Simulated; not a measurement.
# Ga2S4Pd, r2SCAN: a self-consistent calculation at fixed positions

Program: an electronic-structure code (development build), plane waves with its own PAW datasets. The cell is a known structure type with other elements put in, then strained and with its atoms displaced. It was generated, and needn't be a real material.

## Input

Lengths are in Å, energies in eV and positions fractional. Keys for the starting density, mixing and convergence are left out.

```yaml
crystal:
  lattice:
    - [-0.009168, 5.191036, 0.014927]
    - [5.160434, -0.009168, 0.005631]
    - [2.570323, 2.576856, -4.849298]
  atoms:
    - { symbol: Ga, position: [0.740195, 0.268551, 0.502473] }
    - { symbol: S, position: [0.381495, 0.384185, 0.740401] }
    - { symbol: S, position: [0.654727, 0.172265, 0.211427] }
    - { symbol: S, position: [0.864174, 0.871799, 0.756723] }
    - { symbol: S, position: [0.126727, 0.634548, 0.256836] }
    - { symbol: Ga, position: [0.500094, 0.514736, 0.010002] }
    - { symbol: Pd, position: [0.025227, 0.9933, 0.999035] }
kpoints:
  mp_grid: { grid: [4, 4, 4], shift: [0.0, 0.0, 0.0] }
magnetization:
  spin_polarized: false
scf:
  occupations: { method: fermi_dirac }
  lower_state_search: "off"
hamiltonian:
  pseudopotentials: { kind: paw }
  xc: r2scan
basis:
  ecutwfc: 500
```

## Result

- Free energy: -18191.4014 eV per cell, -2598.7716 eV per atom (its zero depends on the PAW datasets)
- Energy extrapolated to zero smearing: -18191.3192 eV per cell
- Valence electrons: 68
- k-points at the start of the run: 36
- Spin: not polarised

Electrons near each atom are the smooth valence density's integral over a sphere (radii in Å: Ga 1.40, S 1.32, Pd 1.40). The spheres may overlap, only waves up to 11 Å⁻¹ are summed, and the values aren't ionic charges.

| Atom | Electrons |
|---|---|
| Ga 1 | 12.71 |
| S 2 | 5.70 |
| S 3 | 5.70 |
| S 4 | 5.64 |
| S 5 | 5.78 |
| Ga 6 | 12.89 |
| Pd 7 | 17.95 |

Long-wave Fourier components of the smooth valence density, as its integral over the cell times exp(-iG·r), in electrons:

| h k l | d, Å | Re | Im |
|---|---|---|---|
| 0 0 1 | 4.859 | 15.7 | -0.31 |
| 1 0 0 | 4.590 | 3.28 | 9.18 |
| 1 0 1 | 4.568 | 3.90 | -11.9 |
| 0 1 0 | 4.562 | 1.66 | -9.33 |
| 0 1 1 | 4.554 | 5.59 | 12.9 |
| 1 -1 0 | 3.666 | 13.0 | -3.87 |
| 1 1 1 | 3.653 | 12.8 | -3.54 |
| 1 -1 -1 | 2.930 | 28.8 | -9.36 |
| 1 1 0 | 2.928 | 30.5 | 7.11 |
| 1 -1 1 | 2.923 | 27.8 | 9.43 |
| 1 1 2 | 2.912 | 28.6 | -13.9 |
| 1 0 -1 | 2.756 | 2.51 | -9.61 |
| 0 1 -1 | 2.747 | 3.92 | 8.40 |
| 1 0 2 | 2.741 | 2.28 | 8.83 |

This state isn't known to be the ground state.
